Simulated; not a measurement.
# Re4Pb6Te4S8H, r2SCAN: a self-consistent calculation at fixed positions

Program: an electronic-structure code (development build), plane waves with its own PAW datasets. The cell is a crystal's, with a point defect. It was generated, and needn't be a real material.

## Input

Lengths are in Å, energies in eV and positions fractional. Keys for the starting density, mixing and convergence are left out.

```yaml
crystal:
  lattice:
    - [6.270443, 3.686775, 0.08169]
    - [-2.091323, 3.68881, -0.034376]
    - [2.368881, 1.199198, 20.275599]
  atoms:
    - { symbol: Re, position: [0.49716, 0.517033, 0.162521] }
    - { symbol: Re, position: [0.955155, 0.967984, 0.170899] }
    - { symbol: Re, position: [0.009117, 0.010362, 0.823105] }
    - { symbol: Re, position: [0.585933, 0.452223, 0.846049] }
    - { symbol: Pb, position: [0.246859, 0.974687, 0.325563] }
    - { symbol: Pb, position: [0.719592, 0.458774, 0.327039] }
    - { symbol: Pb, position: [0.28257, 0.505755, 0.679439] }
    - { symbol: Pb, position: [0.777439, 0.02852, 0.669286] }
    - { symbol: Pb, position: [0.996503, 0.492388, 0.497135] }
    - { symbol: Pb, position: [0.470183, 0.028399, 0.510148] }
    - { symbol: Te, position: [0.286172, 0.000422, 0.064932] }
    - { symbol: Te, position: [0.811924, 0.486206, 0.064493] }
    - { symbol: Te, position: [0.174195, 0.546592, 0.919333] }
    - { symbol: Te, position: [0.6386, 0.042218, 0.915396] }
    - { symbol: S, position: [0.099196, 0.526967, 0.248089] }
    - { symbol: S, position: [0.56596, 0.016241, 0.244309] }
    - { symbol: S, position: [0.425564, 0.037473, 0.739641] }
    - { symbol: S, position: [0.903489, 0.504162, 0.746231] }
    - { symbol: S, position: [0.368562, 0.382849, 0.429668] }
    - { symbol: S, position: [0.832018, 0.957119, 0.403848] }
    - { symbol: S, position: [0.131464, 0.037028, 0.576746] }
    - { symbol: S, position: [0.617416, 0.504806, 0.584169] }
    - { symbol: H, position: [0.03417, 0.15354, 0.009778] }
kpoints:
  mp_grid: { grid: [3, 4, 1], shift: [0.0, 0.5, 0.0] }
magnetization:
  spin_polarized: false
scf:
  occupations: { method: fermi_dirac, width: 0.0215 }
  lower_state_search: "off"
hamiltonian:
  pseudopotentials: { kind: paw }
  xc: r2scan
basis:
  ecutwfc: 500
```

## Result

- Free energy: -150277.0430 eV per cell, -6533.7845 eV per atom (its zero depends on the PAW datasets)
- Energy extrapolated to zero smearing: -150277.0239 eV per cell
- Valence electrons: 257
- k-points at the start of the run: 6
- Spin: not polarised

Electrons near each atom are the smooth valence density's integral over a sphere (radii in Å: Re 1.40, Pb 1.40, Te 1.40, S 1.32, H 0.66). The spheres may overlap, only waves up to 11 Å⁻¹ are summed, and the values aren't ionic charges.

| Atom | Electrons |
|---|---|
| Re 1 | 13.00 |
| Re 2 | 12.96 |
| Re 3 | 12.99 |
| Re 4 | 13.40 |
| Pb 5 | 11.85 |
| Pb 6 | 11.85 |
| Pb 7 | 11.89 |
| Pb 8 | 11.86 |
| Pb 9 | 11.82 |
| Pb 10 | 12.02 |
| Te 11 | 13.88 |
| Te 12 | 13.92 |
| Te 13 | 13.89 |
| Te 14 | 14.24 |
| S 15 | 5.17 |
| S 16 | 5.24 |
| S 17 | 5.25 |
| S 18 | 5.22 |
| S 19 | 5.36 |
| S 20 | 5.23 |
| S 21 | 5.30 |
| S 22 | 5.26 |
| H 23 | 0.49 |

Long-wave Fourier components of the smooth valence density, as its integral over the cell times exp(-iG·r), in electrons:

| h k l | d, Å | Re | Im |
|---|---|---|---|
| 0 0 1 | 20.242 | 13.6 | 3.43 |
| 0 0 2 | 10.121 | -5.45 | 1.48 |
| 1 0 0 | 7.201 | -2.67 | 4.76 |
| 1 0 1 | 7.108 | -0.49 | 4.61 |
| 0 0 3 | 6.747 | -17.1 | 3.82 |
| 1 0 -1 | 6.501 | 3.37 | 3.47 |
| 1 0 2 | 6.302 | -4.89 | -8.98 |
| 1 0 -2 | 5.512 | 1.01 | -4.96 |
| 1 0 3 | 5.311 | -1.01 | -15.1 |
| 0 0 4 | 5.061 | -20.7 | -2.51 |
| 1 0 -3 | 4.610 | -0.95 | 3.53 |
| 1 0 4 | 4.446 | 10.4 | -17.8 |
| 0 1 0 | 4.239 | 1.59 | -9.52 |
| 0 1 -1 | 4.163 | -9.20 | 3.69 |

This state isn't known to be the ground state.
